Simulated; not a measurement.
# Pd3Tl3Pr3, PBE: a self-consistent calculation at fixed positions

Program: an electronic-structure code (development build), plane waves with its own PAW datasets. The cell is a known structure type with other elements put in, then strained and with its atoms displaced. It was generated, and needn't be a real material.

## Input

Lengths are in Å, energies in eV and positions fractional. Keys for the starting density, mixing and convergence are left out.

```yaml
crystal:
  lattice:
    - [7.639299, 0.039217, -0.020452]
    - [-3.785687, 6.611009, -0.093679]
    - [-0.009882, -0.057969, 3.780419]
  atoms:
    - { symbol: Pd, position: [0.991963, 0.0129, 0.496948] }
    - { symbol: Pd, position: [0.329306, 0.656601, 0.009174] }
    - { symbol: Pd, position: [0.669183, 0.308979, 0.00036] }
    - { symbol: Tl, position: [0.251631, 0.986858, 7.2e-05] }
    - { symbol: Tl, position: [0.75663, 0.776475, 0.996598] }
    - { symbol: Tl, position: [0.981974, 0.24071, 0.016832] }
    - { symbol: Pr, position: [0.583439, 0.982408, 0.493191] }
    - { symbol: Pr, position: [0.417276, 0.418802, 0.488994] }
    - { symbol: Pr, position: [0.01445, 0.578283, 0.481515] }
kpoints:
  mp_grid: { grid: [3, 3, 5], shift: [0.5, 0.0, 0.0] }
magnetization:
  spin_polarized: false
scf:
  occupations: { method: fermi_dirac }
  lower_state_search: "off"
hamiltonian:
  pseudopotentials: { kind: paw }
  xc: pbe
basis:
  ecutwfc: 420
```

## Result

- Free energy: -76057.0191 eV per cell, -8450.7799 eV per atom (its zero depends on the PAW datasets)
- Energy extrapolated to zero smearing: -76056.3985 eV per cell
- Valence electrons: 132
- k-points at the start of the run: 23
- Spin: not polarised

Electrons near each atom are the smooth valence density's integral over a sphere (radii in Å: Pd 1.40, Tl 1.40, Pr 1.40). The spheres may overlap, only waves up to 11 Å⁻¹ are summed, and the values aren't ionic charges.

| Atom | Electrons |
|---|---|
| Pd 1 | 17.61 |
| Pd 2 | 17.49 |
| Pd 3 | 17.39 |
| Tl 4 | 11.50 |
| Tl 5 | 11.57 |
| Tl 6 | 11.65 |
| Pr 7 | 10.58 |
| Pr 8 | 10.47 |
| Pr 9 | 10.52 |

Long-wave Fourier components of the smooth valence density, as its integral over the cell times exp(-iG·r), in electrons:

| h k l | d, Å | Re | Im |
|---|---|---|---|
| 1 0 0 | 6.648 | 4.21 | 1.10 |
| 0 1 0 | 6.628 | 6.94 | -1.16 |
| 1 -1 0 | 6.590 | -0.13 | 7.72 |
| 1 1 0 | 3.842 | 25.2 | 0.85 |
| 2 -1 0 | 3.820 | 19.2 | 4.92 |
| 1 -2 0 | 3.808 | 24.9 | -5.13 |
| 0 0 1 | 3.779 | 17.1 | -3.51 |
| 0 1 -1 | 3.328 | -9.69 | -1.19 |
| 2 0 0 | 3.324 | 3.90 | 2.43 |
| 0 2 0 | 3.314 | 4.09 | -0.74 |
| 1 0 -1 | 3.314 | -11.3 | 1.53 |
| 2 -2 0 | 3.295 | 7.64 | 6.29 |
| 1 -1 1 | 3.294 | -13.9 | 0.08 |
| 1 -1 -1 | 3.263 | -16.5 | -1.49 |

This state isn't known to be the ground state.
